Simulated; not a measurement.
# Cs2Cl6Tl2, a composed functional: a self-consistent calculation at fixed positions

Program: an electronic-structure code (development build), plane waves with its own PAW datasets. The cell is a known structure type with other elements put in, at an estimated volume, with no exact symmetry. It was generated, and needn't be a real material.

## Input

Lengths are in Å, energies in eV and positions fractional. Keys for the starting density, mixing and convergence are left out.

```yaml
crystal:
  lattice:
    - [7.62689143, 0.14351096, -0.09359337]
    - [-3.68916213, 6.55863358, 0.02298924]
    - [-0.08008004, -0.02352147, 6.7213307]
  atoms:
    - { symbol: Cs, position: [0.649818, 0.290757, 0.243096] }
    - { symbol: Cs, position: [0.30937, 0.657478, 0.754274] }
    - { symbol: Cl, position: [0.163062, 0.831122, 0.262269] }
    - { symbol: Cl, position: [0.321784, 0.171274, 0.744136] }
    - { symbol: Cl, position: [0.148332, 0.331549, 0.25289] }
    - { symbol: Cl, position: [0.841796, 0.155584, 0.745351] }
    - { symbol: Cl, position: [0.673385, 0.833436, 0.228217] }
    - { symbol: Cl, position: [0.855333, 0.653517, 0.759385] }
    - { symbol: Tl, position: [0.010294, 0.996378, 0.000585] }
    - { symbol: Tl, position: [0.997249, 0.002046, 0.478954] }
kpoints:
  mp_grid: { grid: [3, 3, 3], shift: [0.0, 0.0, 0.5] }
magnetization:
  spin_polarized: false
scf:
  occupations: { method: fermi_dirac, width: 0.1473 }
  lower_state_search: "off"
hamiltonian:
  pseudopotentials: { kind: paw }
  xc: { exchange: b88, correlation: pbe }
basis:
  ecutwfc: 420
```

## Result

- Free energy: -40873.3089 eV per cell, -4087.3309 eV per atom (its zero depends on the PAW datasets)
- Energy extrapolated to zero smearing: -40873.1397 eV per cell
- Valence electrons: 86
- k-points at the start of the run: 14
- Spin: not polarised

Electrons near each atom are the smooth valence density's integral over a sphere (radii in Å: Cs 1.40, Cl 1.28, Tl 1.40). The spheres may overlap, only waves up to 11 Å⁻¹ are summed, and the values aren't ionic charges.

| Atom | Electrons |
|---|---|
| Cs 1 | 6.68 |
| Cs 2 | 6.68 |
| Cl 3 | 6.20 |
| Cl 4 | 6.18 |
| Cl 5 | 6.19 |
| Cl 6 | 6.19 |
| Cl 7 | 6.19 |
| Cl 8 | 6.16 |
| Tl 9 | 11.23 |
| Tl 10 | 11.24 |

Long-wave Fourier components of the smooth valence density, as its integral over the cell times exp(-iG·r), in electrons:

| h k l | d, Å | Re | Im |
|---|---|---|---|
| 0 0 1 | 6.720 | 0.80 | -1.37 |
| 1 0 0 | 6.716 | 24.2 | -1.61 |
| 0 1 0 | 6.627 | 22.6 | -0.90 |
| 1 -1 0 | 6.503 | 19.6 | -0.11 |
| 1 0 -1 | 4.809 | -2.10 | 0.35 |
| 0 1 -1 | 4.734 | 0.34 | 4.29 |
| 1 -1 -1 | 4.714 | -0.24 | 0.17 |
| 0 1 1 | 4.703 | -0.74 | -1.96 |
| 1 0 1 | 4.694 | 0.92 | 0.96 |
| 1 -1 1 | 4.633 | 1.11 | -1.35 |
| 1 1 0 | 3.886 | 16.4 | 2.18 |
| 2 -1 0 | 3.811 | 16.0 | -0.46 |
| 1 -2 0 | 3.761 | 16.1 | 0.04 |
| 1 1 -1 | 3.390 | -0.97 | 0.68 |

This state isn't known to be the ground state.
